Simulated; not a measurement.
# O6Cu2, r2SCAN: a self-consistent calculation at fixed positions

Program: an electronic-structure code (development build), plane waves with its own PAW datasets. The cell is a known structure type with other elements put in, at an estimated volume. It was generated, and needn't be a real material.

## Input

Lengths are in Å, energies in eV and positions fractional. Keys for the starting density, mixing and convergence are left out.

```yaml
crystal:
  lattice:
    - [-2.629357, 2.807778, 2.816229]
    - [2.629357, -2.807778, 2.816229]
    - [2.629357, 2.807778, -2.816229]
  atoms:
    - { symbol: O, position: [0.0, 0.0, 0.0] }
    - { symbol: O, position: [0.5, 0.5, 0.0] }
    - { symbol: O, position: [0.1327, 0.1578, 0.2905] }
    - { symbol: O, position: [0.8673, 0.8422, 0.7095] }
    - { symbol: O, position: [0.3673, 0.6578, 0.0251] }
    - { symbol: O, position: [0.6327, 0.3422, 0.9749] }
    - { symbol: Cu, position: [0.75, 0.25, 0.5] }
    - { symbol: Cu, position: [0.25, 0.75, 0.5] }
kpoints:
  mp_grid: { grid: [5, 5, 5], shift: [0.0, 0.0, 0.0] }
magnetization:
  spin_polarized: false
scf:
  occupations: { method: methfessel_paxton, width: 0.0164 }
  lower_state_search: "off"
hamiltonian:
  pseudopotentials: { kind: paw }
  xc: r2scan
basis:
  ecutwfc: 500
```

## Result

- Free energy: -16640.6094 eV per cell, -2080.0762 eV per atom (its zero depends on the PAW datasets)
- Energy extrapolated to zero smearing: -16640.6094 eV per cell
- Valence electrons: 74
- k-points at the start of the run: 27
- Spin: not polarised

Electrons near each atom are the smooth valence density's integral over a sphere (radii in Å: O 0.95, Cu 1.40). The spheres may overlap, only waves up to 11 Å⁻¹ are summed, and the values aren't ionic charges.

| Atom | Electrons |
|---|---|
| O 1 | 7.31 |
| O 2 | 7.31 |
| O 3 | 6.41 |
| O 4 | 6.41 |
| O 5 | 6.41 |
| O 6 | 6.41 |
| Cu 7 | 18.13 |
| Cu 8 | 18.13 |

Long-wave Fourier components of the smooth valence density, as its integral over the cell times exp(-iG·r), in electrons:

| h k l | d, Å | Re | Im |
|---|---|---|---|
| 0 0 1 | 3.838 | -15.6 | 0.00 |
| 1 -1 0 | 3.838 | -15.6 | 0.00 |
| 1 1 -1 | 2.816 | -3.85 | 0.00 |
| 1 -1 1 | 2.808 | 34.4 | 0.00 |
| 1 -1 -1 | 2.629 | 28.5 | 0.00 |
| 0 2 -1 | 2.271 | 36.7 | 0.00 |
| 1 1 0 | 2.271 | 36.7 | 0.00 |
| 1 1 -2 | 2.271 | 36.7 | 0.00 |
| 2 0 -1 | 2.271 | 36.7 | 0.00 |
| 0 1 -2 | 2.267 | -11.5 | 0.00 |
| 1 0 1 | 2.267 | -11.5 | 0.00 |
| 1 -2 1 | 2.267 | 11.5 | 0.00 |
| 2 -1 0 | 2.267 | 11.5 | 0.00 |
| 0 1 1 | 2.193 | -9.10 | 0.00 |

This state isn't known to be the ground state.
